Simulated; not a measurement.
# Cu4O4K4, PBE +U: a self-consistent calculation at fixed positions

Program: an electronic-structure code (development build), plane waves with its own PAW datasets. The cell is strained, with displaced atoms. It was generated, and needn't be a real material.

## Input

Lengths are in Å, energies in eV and positions fractional. Keys for the starting density, mixing and convergence are left out.

```yaml
crystal:
  lattice:
    - [0.039356, -0.082359, 5.416294]
    - [4.814896, -4.771938, 2.812746]
    - [4.624473, 4.620871, -2.745102]
  atoms:
    - { symbol: Cu, position: [0.165402, 0.975518, 0.28129] }
    - { symbol: Cu, position: [0.175276, 0.70929, 0.011467] }
    - { symbol: Cu, position: [0.894866, 0.992936, 0.708335] }
    - { symbol: Cu, position: [0.83676, 0.288276, 0.982058] }
    - { symbol: O, position: [0.000949, 0.276345, 0.294108] }
    - { symbol: O, position: [0.306578, 0.72786, 0.283485] }
    - { symbol: O, position: [0.019238, 0.710948, 0.709457] }
    - { symbol: O, position: [0.742774, 0.268483, 0.741415] }
    - { symbol: K, position: [0.517798, 0.692775, 0.696014] }
    - { symbol: K, position: [0.162294, 0.311951, 0.701789] }
    - { symbol: K, position: [0.480421, 0.323174, 0.306713] }
    - { symbol: K, position: [0.783812, 0.702101, 0.317575] }
kpoints:
  mp_grid: { grid: [4, 3, 3], shift: [0.0, 0.5, 0.5] }
magnetization:
  spin_polarized: false
scf:
  occupations: { method: gaussian, width: 0.0495 }
hamiltonian:
  pseudopotentials: { kind: paw }
  xc: pbe
  hubbard:
    projectors: all-electron-ortho-atomic
    sites: [{ species: Cu, l: d, u: 5.93, j: 0.88 }]
basis:
  ecutwfc: 420
```

## Result

- Free energy: -34918.7069 eV per cell, -2909.8922 eV per atom (its zero depends on the PAW datasets)
- Energy extrapolated to zero smearing: -34918.7069 eV per cell
- Valence electrons: 136
- k-points at the start of the run: 19
- Spin: not polarised

Electrons near each atom are the smooth valence density's integral over a sphere (radii in Å: Cu 1.40, O 0.95, K 1.40). The spheres may overlap, only waves up to 11 Å⁻¹ are summed, and the values aren't ionic charges.

| Atom | Electrons |
|---|---|
| Cu 1 | 19.33 |
| Cu 2 | 19.05 |
| Cu 3 | 18.90 |
| Cu 4 | 19.67 |
| O 5 | 5.54 |
| O 6 | 5.80 |
| O 7 | 5.59 |
| O 8 | 5.84 |
| K 9 | 7.86 |
| K 10 | 7.90 |
| K 11 | 7.86 |
| K 12 | 7.93 |

Eigenvalues of the Hubbard occupation matrices (for one spin):

- Cu 1 3d: 0.88 0.99 1.00 1.00 1.00
- Cu 2 3d: 0.89 1.00 1.00 1.00 1.00
- Cu 3 3d: 0.89 1.00 1.00 1.00 1.00
- Cu 4 3d: 0.86 0.99 0.99 1.00 1.00

Long-wave Fourier components of the smooth valence density, as the integral over the cell of the density times exp(-iG·r), in electrons:

| h k l | d, Å | Re | Im |
|---|---|---|---|
| 0 1 0 | 6.733 | 11.4 | 3.84 |
| 0 0 1 | 6.521 | 12.0 | 0.95 |
| 1 1 -1 | 4.742 | 41.4 | -2.16 |
| 1 1 0 | 4.724 | 47.8 | -6.29 |
| 0 1 1 | 4.718 | -6.30 | -2.77 |
| 1 0 -1 | 4.668 | 38.4 | -9.05 |
| 0 1 -1 | 4.652 | -17.0 | -1.60 |
| 1 0 0 | 4.619 | 38.5 | -4.40 |
| 1 2 0 | 3.393 | -0.94 | 0.18 |
| 1 2 -1 | 3.387 | -10.0 | 2.21 |
| 0 2 0 | 3.366 | -31.5 | 6.19 |
| 1 1 -2 | 3.312 | -10.9 | 5.01 |
| 1 -1 -1 | 3.307 | -9.67 | -1.73 |
| 1 0 -2 | 3.298 | -5.26 | 7.06 |

This state isn't known to be the ground state.
